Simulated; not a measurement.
# Ba2Ag2Au2, PBE: a self-consistent calculation at fixed positions

Program: an electronic-structure code (development build), plane waves with its own PAW datasets. The cell is a known structure type with other elements put in, at an estimated volume. It was generated, and needn't be a real material.

## Input

Lengths are in Å, energies in eV and positions fractional. Keys for the starting density, mixing and convergence are left out.

```yaml
crystal:
  lattice:
    - [4.65333, 0.0, 0.0]
    - [-2.326665, 4.029905, 0.0]
    - [0.0, 0.0, 8.591568]
  atoms:
    - { symbol: Ba, position: [0.0, 0.0, 0.0] }
    - { symbol: Ba, position: [0.0, 0.0, 0.5] }
    - { symbol: Ag, position: [0.3333, 0.6667, 0.25] }
    - { symbol: Ag, position: [0.6666, 0.3333, 0.75] }
    - { symbol: Au, position: [0.3333, 0.6667, 0.75] }
    - { symbol: Au, position: [0.6666, 0.3333, 0.25] }
kpoints:
  mp_grid: { grid: [5, 5, 2], shift: [0.0, 0.0, 0.5] }
magnetization:
  spin_polarized: false
scf:
  occupations: { method: cold, width: 0.035 }
  lower_state_search: "off"
hamiltonian:
  pseudopotentials: { kind: paw }
  xc: pbe
basis:
  ecutwfc: 420
```

## Result

- Free energy: -53381.8004 eV per cell, -8896.9667 eV per atom (its zero depends on the PAW datasets)
- Energy extrapolated to zero smearing: -53381.7988 eV per cell
- Valence electrons: 96
- k-points at the start of the run: 9
- Spin: not polarised

Electrons near each atom are the smooth valence density's integral over a sphere (radii in Å: Ba 1.40, Ag 1.40, Au 1.40). The spheres may overlap, only waves up to 11 Å⁻¹ are summed, and the values aren't ionic charges.

| Atom | Electrons |
|---|---|
| Ba 1 | 7.37 |
| Ba 2 | 7.37 |
| Ag 3 | 18.18 |
| Ag 4 | 18.18 |
| Au 5 | 17.90 |
| Au 6 | 17.90 |

Long-wave Fourier components of the smooth valence density, as its integral over the cell times exp(-iG·r), in electrons:

| h k l | d, Å | Re | Im |
|---|---|---|---|
| 0 0 2 | 4.296 | -49.4 | 0.00 |
| 0 1 0 | 4.030 | -18.9 | 0.00 |
| 1 0 0 | 4.030 | -18.9 | -0.01 |
| 1 -1 0 | 4.030 | -18.9 | -0.01 |
| 0 1 1 | 3.648 | 1.17 | 0.00 |
| 0 1 -1 | 3.648 | -1.17 | 0.00 |
| 1 0 1 | 3.648 | -1.17 | 0.00 |
| 1 0 -1 | 3.648 | 1.17 | 0.00 |
| 1 -1 1 | 3.648 | 1.17 | 0.00 |
| 1 -1 -1 | 3.648 | -1.17 | 0.00 |
| 0 1 2 | 2.939 | 30.5 | 0.00 |
| 0 1 -2 | 2.939 | 30.5 | 0.00 |
| 1 0 2 | 2.939 | 30.5 | 0.01 |
| 1 0 -2 | 2.939 | 30.5 | 0.01 |

This state isn't known to be the ground state.
